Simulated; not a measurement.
# LuS2Na, PBE: a self-consistent calculation at fixed positions

Program: an electronic-structure code (development build), plane waves with its own PAW datasets. The cell is a known structure type with other elements put in, then strained and with its atoms displaced. It was generated, and needn't be a real material.

## Input

Lengths are in Å, energies in eV and positions fractional. Keys for the starting density, mixing and convergence are left out.

```yaml
crystal:
  lattice:
    - [3.90833, -0.047635, 0.005545]
    - [-1.995418, 3.43797, 0.003991]
    - [-1.958612, 1.174974, 6.529873]
  atoms:
    - { symbol: Lu, position: [0.019203, 0.011181, 0.005753] }
    - { symbol: S, position: [0.255062, 0.718515, 0.772951] }
    - { symbol: S, position: [0.739645, 0.275125, 0.227042] }
    - { symbol: Na, position: [0.496538, 0.457476, 0.506719] }
kpoints:
  mp_grid: { grid: [5, 5, 3], shift: [0.5, 0.0, 0.0] }
magnetization:
  spin_polarized: false
scf:
  occupations: { method: cold, width: 0.0252 }
  lower_state_search: "off"
hamiltonian:
  pseudopotentials: { kind: paw }
  xc: pbe
basis:
  ecutwfc: 420
```

## Result

- Free energy: -18030.1956 eV per cell, -4507.5489 eV per atom (its zero depends on the PAW datasets)
- Energy extrapolated to zero smearing: -18030.1956 eV per cell
- Valence electrons: 46
- k-points at the start of the run: 38
- Spin: not polarised

Electrons near each atom are the smooth valence density's integral over a sphere (radii in Å: Lu 1.40, S 1.32, Na 1.40). The spheres may overlap, only waves up to 11 Å⁻¹ are summed, and the values aren't ionic charges.

| Atom | Electrons |
|---|---|
| Lu 1 | 22.85 |
| S 2 | 5.42 |
| S 3 | 5.44 |
| Na 4 | 8.29 |

Long-wave Fourier components of the smooth valence density, as its integral over the cell times exp(-iG·r), in electrons:

| h k l | d, Å | Re | Im |
|---|---|---|---|
| 0 0 1 | 6.530 | 15.8 | -0.46 |
| 1 -1 -1 | 3.376 | 12.0 | 1.14 |
| 0 1 0 | 3.360 | 10.3 | -3.15 |
| 1 0 0 | 3.311 | 10.7 | -2.33 |
| 0 0 2 | 3.265 | 18.9 | -1.89 |
| 1 -1 0 | 3.236 | 18.6 | -2.56 |
| 0 1 1 | 3.227 | 18.3 | -0.50 |
| 1 0 -1 | 3.171 | 18.5 | -1.17 |
| 1 -1 -2 | 2.807 | 27.7 | -0.69 |
| 0 1 -1 | 2.795 | 27.0 | 1.50 |
| 1 0 1 | 2.774 | 27.1 | -2.60 |
| 1 -1 1 | 2.580 | 8.11 | 0.43 |
| 0 1 2 | 2.579 | 8.86 | -3.37 |
| 1 0 -2 | 2.543 | 8.35 | -1.43 |

This state isn't known to be the ground state.
